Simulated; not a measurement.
# Na2Yb2Se4, PBE +U: a self-consistent calculation at fixed positions

Program: an electronic-structure code (development build), plane waves with its own PAW datasets. The cell matches entry 8100306 of the Crystallography Open Database, at 0.988 times its volume per atom.

## Input

Lengths are in Å, energies in eV and positions fractional. Keys for the starting density, mixing and convergence are left out.

```yaml
crystal:
  lattice:
    - [0.0, 2.33301023, 13.7936665]
    - [-2.02044144, -1.16649515, 13.7936665]
    - [2.02044144, -1.16649515, 13.7936665]
  atoms:
    - { symbol: Na, position: [0.0, 0.0, 0.0] }
    - { symbol: Na, position: [0.5, 0.5, 0.5] }
    - { symbol: Yb, position: [0.25, 0.25, 0.25], spin: 3.66 }
    - { symbol: Yb, position: [0.75, 0.75, 0.75], spin: -3.66 }
    - { symbol: Se, position: [0.12119, 0.12119, 0.12119] }
    - { symbol: Se, position: [0.62119, 0.62119, 0.62119] }
    - { symbol: Se, position: [0.37881, 0.37881, 0.37881] }
    - { symbol: Se, position: [0.87881, 0.87881, 0.87881] }
kpoints:
  mp_grid: { grid: [5, 5, 5], shift: [0.0, 0.0, 0.0] }
magnetization:
  spin_polarized: true
scf:
  occupations: { method: fermi_dirac }
  lower_state_search: "off"
hamiltonian:
  pseudopotentials: { kind: paw }
  xc: pbe
  hubbard:
    projectors: all-electron-ortho-atomic
    sites: [{ species: Yb, l: f, u_eff: 5.06 }]
basis:
  ecutwfc: 420
```

## Result

- Free energy: -52449.3136 eV per cell, -6556.1642 eV per atom (its zero depends on the PAW datasets)
- Valence electrons: 130
- Spin: collinear
- Total spin moment of the cell: about 0.0 μB

Electrons near each atom are the smooth valence density's integral over a sphere (radii in Å: Na 1.40, Yb 1.40, Se 1.40). The spheres may overlap, only waves up to 11 Å⁻¹ are summed, and the values aren't ionic charges. The spin moments are the program's own, from other spheres that don't overlap.

| Atom | Electrons | Spin moment, μB |
|---|---|---|
| Na 1 | 8.26 | 0.00 |
| Na 2 | 8.26 | 0.00 |
| Yb 3 | 21.96 | 0.66 |
| Yb 4 | 21.96 | -0.66 |
| Se 5 | 15.13 | -0.04 |
| Se 6 | 15.13 | 0.04 |
| Se 7 | 15.13 | -0.04 |
| Se 8 | 15.13 | 0.04 |

Long-wave Fourier components of the smooth valence density, as its integral over the cell times exp(-iG·r), in electrons:

| h k l | d, Å | Re | Im |
|---|---|---|---|
| 2 2 2 | 6.897 | -35.6 | 0.00 |
| 1 1 0 | 3.450 | -18.9 | 0.00 |
| 1 0 1 | 3.450 | -18.9 | 0.00 |
| 0 1 1 | 3.450 | -18.9 | 0.00 |
| 4 4 4 | 3.448 | 3.59 | 0.00 |
| 1 2 1 | 3.315 | 1.98 | 0.00 |
| 1 1 2 | 3.315 | 1.98 | 0.00 |
| 2 1 1 | 3.315 | 1.98 | 0.00 |
| 3 3 2 | 2.898 | 87.0 | 0.00 |
| 3 2 3 | 2.898 | 87.0 | 0.00 |
| 2 3 3 | 2.898 | 87.0 | 0.00 |
| 3 4 3 | 2.672 | -8.11 | 0.00 |
| 3 3 4 | 2.672 | -8.11 | 0.00 |
| 4 3 3 | 2.672 | -8.11 | 0.00 |

This state isn't known to be the ground state. It didn't hold when the run was restarted.
